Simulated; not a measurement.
# Br4Mo2, r2SCAN: a self-consistent calculation at fixed positions

Program: an electronic-structure code (development build), plane waves with its own PAW datasets. The cell is a known structure type with other elements put in, at an estimated volume. It was generated, and needn't be a real material.

## Input

Lengths are in Å, energies in eV and positions fractional. Keys for the starting density, mixing and convergence are left out.

```yaml
crystal:
  lattice:
    - [0.0, 0.0, 5.7819424]
    - [5.84609997, 0.0, 0.0]
    - [2.92305049, 5.42409686, -2.8909712]
  atoms:
    - { symbol: Br, position: [0.11171, 0.09529, 0.22342] }
    - { symbol: Br, position: [0.88829, 0.90471, 0.77658] }
    - { symbol: Br, position: [0.38829, 0.31871, 0.77658] }
    - { symbol: Br, position: [0.61171, 0.68129, 0.22342] }
    - { symbol: Mo, position: [0.25, 0.0, 0.0] }
    - { symbol: Mo, position: [0.75, 0.0, 0.0] }
kpoints:
  mp_grid: { grid: [4, 4, 4], shift: [0.0, 0.0, 0.0] }
magnetization:
  spin_polarized: false
scf:
  occupations: { method: fermi_dirac, width: 0.0242 }
  lower_state_search: "off"
hamiltonian:
  pseudopotentials: { kind: paw }
  xc: r2scan
basis:
  ecutwfc: 500
```

## Result

- Free energy: -21103.2049 eV per cell, -3517.2008 eV per atom (its zero depends on the PAW datasets)
- Energy extrapolated to zero smearing: -21103.1942 eV per cell
- Valence electrons: 56
- k-points at the start of the run: 18
- Spin: not polarised

Electrons near each atom are the smooth valence density's integral over a sphere (radii in Å: Br 1.40, Mo 1.40). The spheres may overlap, only waves up to 11 Å⁻¹ are summed, and the values aren't ionic charges.

| Atom | Electrons |
|---|---|
| Br 1 | 6.60 |
| Br 2 | 6.60 |
| Br 3 | 6.60 |
| Br 4 | 6.60 |
| Mo 5 | 13.51 |
| Mo 6 | 13.51 |

Long-wave Fourier components of the smooth valence density, as its integral over the cell times exp(-iG·r), in electrons:

| h k l | d, Å | Re | Im |
|---|---|---|---|
| 0 0 1 | 5.424 | 26.4 | 0.00 |
| 0 1 0 | 5.146 | 26.6 | 0.00 |
| 0 1 1 | 5.146 | 26.6 | 0.00 |
| 1 1 -1 | 3.276 | 12.5 | 0.00 |
| 1 -1 0 | 3.276 | 12.5 | 0.00 |
| 1 1 1 | 3.276 | -12.5 | 0.00 |
| 1 -1 -2 | 3.276 | -12.5 | 0.00 |
| 0 1 2 | 3.075 | 14.3 | 0.00 |
| 0 1 -1 | 3.075 | 14.3 | 0.00 |
| 0 2 1 | 2.923 | 5.99 | 0.00 |
| 2 0 -1 | 2.891 | -4.45 | 0.00 |
| 0 0 2 | 2.712 | 5.34 | 0.00 |
| 0 2 0 | 2.573 | 11.9 | 0.00 |
| 0 2 2 | 2.573 | 11.9 | 0.00 |

This state isn't known to be the ground state.
